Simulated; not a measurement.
# Ag2Sn2Ho2, a composed functional: a self-consistent calculation at fixed positions

Program: an electronic-structure code (development build), plane waves with its own PAW datasets. The cell is a known structure type with other elements put in, at an estimated volume. It was generated, and needn't be a real material.

## Input

Lengths are in Å, energies in eV and positions fractional. Keys for the starting density, mixing and convergence are left out.

```yaml
crystal:
  lattice:
    - [4.65956731, 0.0, 0.0]
    - [-2.32978316, 4.03530643, 0.0]
    - [0.0, 0.0, 7.30725237]
  atoms:
    - { symbol: Ag, position: [0.6667, 0.3333, 0.30797] }
    - { symbol: Ag, position: [0.3334, 0.6667, 0.80797] }
    - { symbol: Sn, position: [0.6667, 0.3333, 0.72] }
    - { symbol: Sn, position: [0.3334, 0.6667, 0.22] }
    - { symbol: Ho, position: [0.0, 0.0, 0.0] }
    - { symbol: Ho, position: [0.0, 0.0, 0.5] }
kpoints:
  mp_grid: { grid: [5, 5, 3], shift: [0.0, 0.0, 0.5] }
magnetization:
  spin_polarized: false
scf:
  occupations: { method: gaussian, width: 0.1331 }
  lower_state_search: "off"
hamiltonian:
  pseudopotentials: { kind: paw }
  xc: { exchange: { b88: 0.18, slater: 0.82 }, correlation: vwn5 }
basis:
  ecutwfc: 420
```

## Result

- Free energy: -49148.7875 eV per cell, -8191.4646 eV per atom (its zero depends on the PAW datasets)
- Energy extrapolated to zero smearing: -49148.4698 eV per cell
- Valence electrons: 108
- k-points at the start of the run: 24
- Spin: not polarised

Electrons near each atom are the smooth valence density's integral over a sphere (radii in Å: Ag 1.40, Sn 1.40, Ho 1.40). The spheres may overlap, only waves up to 11 Å⁻¹ are summed, and the values aren't ionic charges.

| Atom | Electrons |
|---|---|
| Ag 1 | 18.23 |
| Ag 2 | 18.23 |
| Sn 3 | 12.44 |
| Sn 4 | 12.44 |
| Ho 5 | 18.98 |
| Ho 6 | 18.98 |

Long-wave Fourier components of the smooth valence density, as its integral over the cell times exp(-iG·r), in electrons:

| h k l | d, Å | Re | Im |
|---|---|---|---|
| 0 1 0 | 4.035 | 6.92 | 0.00 |
| 1 0 0 | 4.035 | 6.91 | 0.01 |
| 1 -1 0 | 4.035 | 6.91 | 0.01 |
| 0 0 2 | 3.654 | -8.44 | 12.0 |
| 0 1 1 | 3.533 | -6.86 | 11.7 |
| 0 1 -1 | 3.533 | 6.86 | 11.7 |
| 1 0 1 | 3.533 | 6.85 | -11.7 |
| 1 0 -1 | 3.533 | -6.86 | -11.7 |
| 1 -1 1 | 3.533 | -6.85 | 11.7 |
| 1 -1 -1 | 3.533 | 6.86 | 11.7 |
| 0 1 2 | 2.708 | 40.8 | -4.98 |
| 0 1 -2 | 2.708 | 40.8 | 4.98 |
| 1 0 2 | 2.708 | 40.8 | -4.99 |
| 1 0 -2 | 2.708 | 40.8 | 4.98 |

This state isn't known to be the ground state.
